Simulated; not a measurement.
# O8Zn2Br2Sn4, r2SCAN: a self-consistent calculation at fixed positions

Program: an electronic-structure code (development build), plane waves with its own PAW datasets. The cell is a known structure type with other elements put in, at an estimated volume. It was generated, and needn't be a real material.

## Input

Lengths are in Å, energies in eV and positions fractional. Keys for the starting density, mixing and convergence are left out.

```yaml
crystal:
  lattice:
    - [-13.729085, 0.0, 0.0]
    - [0.0, 0.0, 4.813303]
    - [0.0, 4.403563, 2.406652]
  atoms:
    - { symbol: O, position: [0.838, 0.296, 0.6] }
    - { symbol: O, position: [0.162, 0.896, 0.4] }
    - { symbol: O, position: [0.662, 0.296, 0.6] }
    - { symbol: O, position: [0.338, 0.896, 0.4] }
    - { symbol: O, position: [0.75, 0.945, 0.074] }
    - { symbol: O, position: [0.25, 0.019, 0.926] }
    - { symbol: Zn, position: [0.75, 0.043, 0.73] }
    - { symbol: Zn, position: [0.25, 0.773, 0.27] }
    - { symbol: Br, position: [0.0, 0.5, 0.0] }
    - { symbol: Br, position: [0.5, 0.5, 0.0] }
    - { symbol: O, position: [0.75, 0.767, 0.652] }
    - { symbol: O, position: [0.25, 0.419, 0.348] }
    - { symbol: Sn, position: [0.8864, 0.8089, 0.3822] }
    - { symbol: Sn, position: [0.1136, 0.1911, 0.6178] }
    - { symbol: Sn, position: [0.6136, 0.8089, 0.3822] }
    - { symbol: Sn, position: [0.3864, 0.1911, 0.6178] }
kpoints:
  mp_grid: { grid: [2, 4, 4], shift: [0.0, 0.0, 0.0] }
magnetization:
  spin_polarized: false
scf:
  occupations: { method: fermi_dirac }
  lower_state_search: "off"
hamiltonian:
  pseudopotentials: { kind: paw }
  xc: r2scan
basis:
  ecutwfc: 500
```

## Result

- Free energy: -40919.6575 eV per cell, -2557.4786 eV per atom (its zero depends on the PAW datasets)
- Energy extrapolated to zero smearing: -40919.4199 eV per cell
- Valence electrons: 142
- k-points at the start of the run: 14
- Spin: not polarised

Electrons near each atom are the smooth valence density's integral over a sphere (radii in Å: O 0.95, Zn 1.40, Br 1.40, Sn 1.40). The spheres may overlap, only waves up to 11 Å⁻¹ are summed, and the values aren't ionic charges.

| Atom | Electrons |
|---|---|
| O 1 | 5.70 |
| O 2 | 5.70 |
| O 3 | 5.70 |
| O 4 | 5.70 |
| O 5 | 5.81 |
| O 6 | 5.81 |
| Zn 7 | 16.11 |
| Zn 8 | 16.11 |
| Br 9 | 6.01 |
| Br 10 | 6.01 |
| O 11 | 5.85 |
| O 12 | 5.85 |
| Sn 13 | 11.94 |
| Sn 14 | 11.94 |
| Sn 15 | 11.94 |
| Sn 16 | 11.94 |

Long-wave Fourier components of the smooth valence density, as its integral over the cell times exp(-iG·r), in electrons:

| h k l | d, Å | Re | Im |
|---|---|---|---|
| 2 0 0 | 6.864 | -36.3 | 0.00 |
| 0 0 1 | 4.404 | -37.5 | 0.00 |
| 0 1 0 | 4.224 | 27.7 | 6.91 |
| 0 1 1 | 4.224 | 27.7 | 6.91 |
| 1 0 1 | 4.193 | -15.5 | 0.00 |
| 1 0 -1 | 4.193 | 15.5 | 0.00 |
| 1 1 0 | 4.037 | -8.33 | 2.95 |
| 1 -1 0 | 4.037 | 8.33 | 2.95 |
| 1 1 1 | 4.037 | 8.33 | -2.95 |
| 1 -1 -1 | 4.037 | -8.33 | -2.95 |
| 2 0 1 | 3.707 | 10.1 | 0.00 |
| 2 0 -1 | 3.707 | 10.1 | 0.00 |
| 2 1 0 | 3.597 | -23.5 | -8.53 |
| 2 -1 0 | 3.597 | -23.5 | 8.53 |

This state isn't known to be the ground state.
